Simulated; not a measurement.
# S4NbSn2, PBEsol with spin-orbit coupling: a self-consistent calculation at fixed positions

Program: an electronic-structure code (development build), plane waves with its own PAW datasets. The cell is a crystal's, with a point defect. It was generated, and needn't be a real material.

## Input

Lengths are in Å, energies in eV and positions fractional. Keys for the starting density, mixing and convergence are left out.

```yaml
crystal:
  lattice:
    - [3.268496, 0.070859, 0.049156]
    - [-1.572882, 2.707711, 0.002897]
    - [0.25687, 0.165783, 17.971704]
  atoms:
    - { symbol: S, position: [0.006652, 0.028382, 0.165163] }
    - { symbol: S, position: [0.014627, 0.014634, 0.656378] }
    - { symbol: S, position: [0.008596, 0.042447, 0.336354] }
    - { symbol: S, position: [0.956841, 0.968104, 0.838651] }
    - { symbol: Nb, position: [0.675407, 0.354656, 0.745042], spin: 1, spin_axis: [0.01429, 0.00922, 0.99986] }
    - { symbol: Sn, position: [0.970327, 0.992812, 0.00178] }
    - { symbol: Sn, position: [0.025344, 0.01238, 0.495884] }
kpoints:
  mp_grid: { grid: [6, 7, 1], shift: [0.5, 0.0, 0.5] }
magnetization:
  noncollinear: true
  spin_orbit: true
scf:
  occupations: { method: fermi_dirac, width: 0.035 }
hamiltonian:
  pseudopotentials: { kind: paw_fr }
  xc: pbesol
basis:
  ecutwfc: 420
```

## Result

- Free energy: -19940.9723 eV per cell, -2848.7103 eV per atom (its zero depends on the PAW datasets)
- Energy extrapolated to zero smearing: -19940.9620 eV per cell
- Valence electrons: 65
- k-points at the start of the run: 42
- Spin: spinor wavefunctions, with every site's spin moment under 0.01 μB

Electrons near each atom are the smooth valence density's integral over a sphere (radii in Å: S 1.32, Nb 1.40, Sn 1.40). The spheres may overlap, only waves up to 11 Å⁻¹ are summed, and the values aren't ionic charges.

| Atom | Electrons |
|---|---|
| S 1 | 4.78 |
| S 2 | 5.51 |
| S 3 | 4.79 |
| S 4 | 5.42 |
| Nb 5 | 11.61 |
| Sn 6 | 12.09 |
| Sn 7 | 12.10 |

Long-wave Fourier components of the smooth valence density, as its integral over the cell times exp(-iG·r), in electrons:

| h k l | d, Å | Re | Im |
|---|---|---|---|
| 0 0 1 | 17.963 | -0.59 | 12.0 |
| 0 0 2 | 8.982 | 4.19 | -0.45 |
| 0 0 3 | 5.988 | 0.95 | -11.0 |
| 0 0 4 | 4.491 | 20.4 | 1.53 |
| 0 0 5 | 3.593 | -0.55 | 5.68 |
| 0 0 6 | 2.994 | 19.4 | -0.22 |
| 1 0 0 | 2.861 | 21.6 | 6.16 |
| 1 0 1 | 2.840 | -6.33 | -0.14 |
| 1 0 -1 | 2.810 | 6.09 | 5.93 |
| 1 0 2 | 2.753 | 13.5 | -5.08 |
| 1 -1 0 | 2.753 | 20.8 | -4.20 |
| 0 1 0 | 2.741 | 19.5 | -5.74 |
| 1 -1 1 | 2.727 | 5.90 | -0.90 |
| 0 1 1 | 2.717 | 3.81 | -2.31 |

This state isn't known to be the ground state.
